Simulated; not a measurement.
# SeSCBr3, a composed functional: a self-consistent calculation at fixed positions

Program: an electronic-structure code (development build), plane waves with its own PAW datasets. The system is an isolated atom, molecule or cluster in a periodic box.

## Input

Lengths are in Å, energies in eV and positions fractional. Keys for the starting density, mixing and convergence are left out.

```yaml
crystal:
  lattice:
    - [14.677632, 0.0, 0.0]
    - [0.0, 10.943017, 0.0]
    - [0.0, 0.0, 11.555007]
  atoms:
    - { symbol: Se, position: [0.577303505, 0.431414971, 0.624183923], spin: 0.0 }
    - { symbol: S, position: [0.482193123, 0.582438522, 0.572870314], spin: 0.0 }
    - { symbol: C, position: [0.392386358, 0.493843633, 0.507992416], spin: 1.0 }
    - { symbol: Br, position: [0.703096904, 0.491200974, 0.504881568], spin: 0.0 }
    - { symbol: Br, position: [0.434335226, 0.397079865, 0.375816077], spin: 0.0 }
    - { symbol: Br, position: [0.296903096, 0.602920135, 0.454770528], spin: 0.0 }
kpoints:
  mp_grid: { grid: [1, 1, 1], shift: [0, 0, 0] }
magnetization:
  spin_polarized: true
scf:
  occupations: { method: fermi_dirac }
hamiltonian:
  pseudopotentials: { kind: paw }
  xc:
    exchange: pbe
    correlation: pbe
    exx: { coeff: 0.324, omega: 0.176 }
basis:
  ecutwfc: 420
```

## Result

- Free energy: -14978.6981 eV per cell, -2496.4497 eV per atom (its zero depends on the PAW datasets)
- Energy extrapolated to zero smearing: -14978.6981 eV per cell
- Valence electrons: 47
- k-points at the start of the run: 1
- Spin: collinear
- Total spin moment of the cell: about 1.0 μB

Electrons near each atom are the smooth valence density's integral over a sphere (radii in Å: Se 1.40, S 1.32, C 1.06, Br 1.40). The spheres may overlap, only waves up to 11 Å⁻¹ are summed, and the values aren't ionic charges. The spin moments are the program's own, from other spheres that don't overlap.

| Atom | Electrons | Spin moment, μB |
|---|---|---|
| Se 1 | 14.90 | 0.00 |
| S 2 | 5.46 | 0.05 |
| C 3 | 3.73 | 0.40 |
| Br 4 | 6.00 | 0.01 |
| Br 5 | 6.15 | 0.05 |
| Br 6 | 6.15 | 0.04 |

Long-wave Fourier components of the smooth valence density, as its integral over the cell times exp(-iG·r), in electrons:

| h k l | d, Å | Re | Im |
|---|---|---|---|
| 1 0 0 | 14.678 | -32.7 | 1.54 |
| 0 0 1 | 11.555 | -37.5 | 7.25 |
| 0 1 0 | 10.943 | -39.7 | -4.16 |
| 1 0 1 | 9.079 | 16.8 | -7.95 |
| 1 0 -1 | 9.079 | 33.3 | 6.71 |
| 1 1 0 | 8.773 | 33.1 | 2.66 |
| 1 -1 0 | 8.773 | 22.0 | -8.23 |
| 0 1 1 | 7.945 | 33.3 | -5.37 |
| 0 1 -1 | 7.945 | 30.1 | 8.82 |
| 2 0 0 | 7.339 | 8.14 | -3.13 |
| 1 1 1 | 6.987 | -19.7 | 7.71 |
| 1 1 -1 | 6.987 | -32.0 | -10.5 |
| 1 -1 1 | 6.987 | -8.90 | 9.64 |
| 1 -1 -1 | 6.987 | -23.9 | 0.17 |

This state isn't known to be the ground state.
